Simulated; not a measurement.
# LaTe2, PBEsol with spin-orbit coupling: a self-consistent calculation at fixed positions

Program: an electronic-structure code (development build), plane waves with its own PAW datasets. The cell is a known structure type with other elements put in, at an estimated volume. It was generated, and needn't be a real material.

## Input

Lengths are in Å, energies in eV and positions fractional. Keys for the starting density, mixing and convergence are left out.

```yaml
crystal:
  lattice:
    - [0.0, 3.610792, 3.610792]
    - [3.610792, 0.0, 3.610792]
    - [3.610792, 3.610792, 0.0]
  atoms:
    - { symbol: La, position: [0.0, 0.0, 0.0] }
    - { symbol: Te, position: [0.25, 0.25, 0.25] }
    - { symbol: Te, position: [0.75, 0.75, 0.75] }
kpoints:
  mp_grid: { grid: [4, 4, 4], shift: [0.0, 0.0, 0.0] }
magnetization:
  noncollinear: true
  spin_orbit: true
scf:
  occupations: { method: fermi_dirac }
hamiltonian:
  pseudopotentials: { kind: paw_fr }
  xc: pbesol
basis:
  ecutwfc: 420
```

## Result

- Free energy: -19977.9842 eV per cell, -6659.3281 eV per atom (its zero depends on the PAW datasets)
- Energy extrapolated to zero smearing: -19977.9577 eV per cell
- Valence electrons: 43
- k-points at the start of the run: 8
- Spin: spinor wavefunctions, with every site's spin moment under 0.01 μB

Electrons near each atom are the smooth valence density's integral over a sphere (radii in Å: La 1.40, Te 1.40). The spheres may overlap, only waves up to 11 Å⁻¹ are summed, and the values aren't ionic charges.

| Atom | Electrons |
|---|---|
| La 1 | 8.31 |
| Te 2 | 14.22 |
| Te 3 | 14.22 |

Long-wave Fourier components of the smooth valence density, as its integral over the cell times exp(-iG·r), in electrons:

| h k l | d, Å | Re | Im |
|---|---|---|---|
| 0 1 0 | 4.169 | 6.20 | 0.00 |
| 1 0 0 | 4.169 | 6.20 | 0.00 |
| 1 1 1 | 4.169 | 6.20 | 0.00 |
| 0 0 1 | 4.169 | 6.20 | 0.00 |
| 0 1 1 | 3.611 | -16.5 | 0.00 |
| 1 0 1 | 3.611 | -16.5 | 0.00 |
| 1 1 0 | 3.611 | -16.5 | 0.00 |
| 1 1 2 | 2.553 | 19.0 | 0.00 |
| 1 2 1 | 2.553 | 19.0 | 0.00 |
| 1 -1 0 | 2.553 | 19.0 | 0.00 |
| 2 1 1 | 2.553 | 19.0 | 0.00 |
| 0 1 -1 | 2.553 | 19.0 | 0.00 |
| 1 0 -1 | 2.553 | 19.0 | 0.00 |
| 0 1 2 | 2.177 | 1.87 | 0.00 |

This state isn't known to be the ground state.
